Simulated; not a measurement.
# Bi2I6, Hartree-Fock: a self-consistent calculation at fixed positions

Program: an electronic-structure code (development build), plane waves with its own PAW datasets. The cell is strained, with displaced atoms. It was generated, and needn't be a real material.

## Input

Lengths are in Å, energies in eV and positions fractional. Keys for the starting density, mixing and convergence are left out.

```yaml
crystal:
  lattice:
    - [3.736192, 6.389661, 0.053332]
    - [-3.583286, 6.30138, 0.132525]
    - [-0.123734, -4.131751, 6.872005]
  atoms:
    - { symbol: Bi, position: [0.142248, 0.138545, 0.452432] }
    - { symbol: Bi, position: [0.741056, 0.861271, 0.510876] }
    - { symbol: I, position: [0.402547, 0.106606, 0.232641] }
    - { symbol: I, position: [0.651983, 0.451562, 0.241] }
    - { symbol: I, position: [0.06337, 0.780631, 0.21317] }
    - { symbol: I, position: [0.563568, 0.961761, 0.720063] }
    - { symbol: I, position: [0.23977, 0.667345, 0.803391] }
    - { symbol: I, position: [0.9635, 0.197758, 0.695515] }
kpoints:
  mp_grid: { grid: [2, 2, 2], shift: [0, 0, 0] }
magnetization:
  spin_polarized: false
scf:
  occupations: { method: gaussian, width: 0.2687 }
hamiltonian:
  pseudopotentials: { kind: paw }
  xc: hf
basis:
  ecutwfc: 420
```

## Result

The hybrid ran on the mesh above. Its free energy and density were then corrected to a 3×3×3 mesh, by adding the change that a PBE run showed between the two meshes.

- Free energy: -69219.3119 eV per cell, -8652.4140 eV per atom (its zero depends on the PAW datasets)
- Valence electrons: 132
- k-points at the start of the run: 8
- Spin: not polarised

Electrons near each atom are the smooth valence density's integral over a sphere (radii in Å: Bi 1.40, I 1.40). The spheres may overlap, only waves up to 11 Å⁻¹ are summed, and the values aren't ionic charges.

| Atom | Electrons |
|---|---|
| Bi 1 | 12.73 |
| Bi 2 | 12.97 |
| I 3 | 15.17 |
| I 4 | 15.11 |
| I 5 | 15.16 |
| I 6 | 15.49 |
| I 7 | 15.12 |
| I 8 | 15.25 |

Long-wave Fourier components of the smooth valence density, as the integral over the cell of the density times exp(-iG·r), in electrons:

| h k l | d, Å | Re | Im |
|---|---|---|---|
| 0 0 1 | 6.931 | -21.9 | -4.45 |
| 1 0 0 | 6.115 | 1.80 | -5.31 |
| 0 1 0 | 6.060 | 27.4 | 3.40 |
| 1 1 -1 | 6.017 | 15.5 | 13.0 |
| 1 1 0 | 5.486 | -0.90 | -2.34 |
| 1 0 -1 | 5.465 | -6.83 | -17.3 |
| 0 1 -1 | 5.293 | -14.7 | 0.57 |
| 0 1 1 | 4.069 | -21.7 | 16.5 |
| 1 0 1 | 4.028 | -6.02 | -4.46 |
| 1 1 -2 | 3.964 | -15.0 | -8.82 |
| 2 1 -1 | 3.700 | -32.4 | 9.08 |
| 1 -1 0 | 3.658 | -4.78 | -4.00 |
| 1 2 -1 | 3.622 | -8.44 | 13.0 |
| 1 1 1 | 3.525 | 14.3 | 9.61 |

This state isn't known to be the ground state.
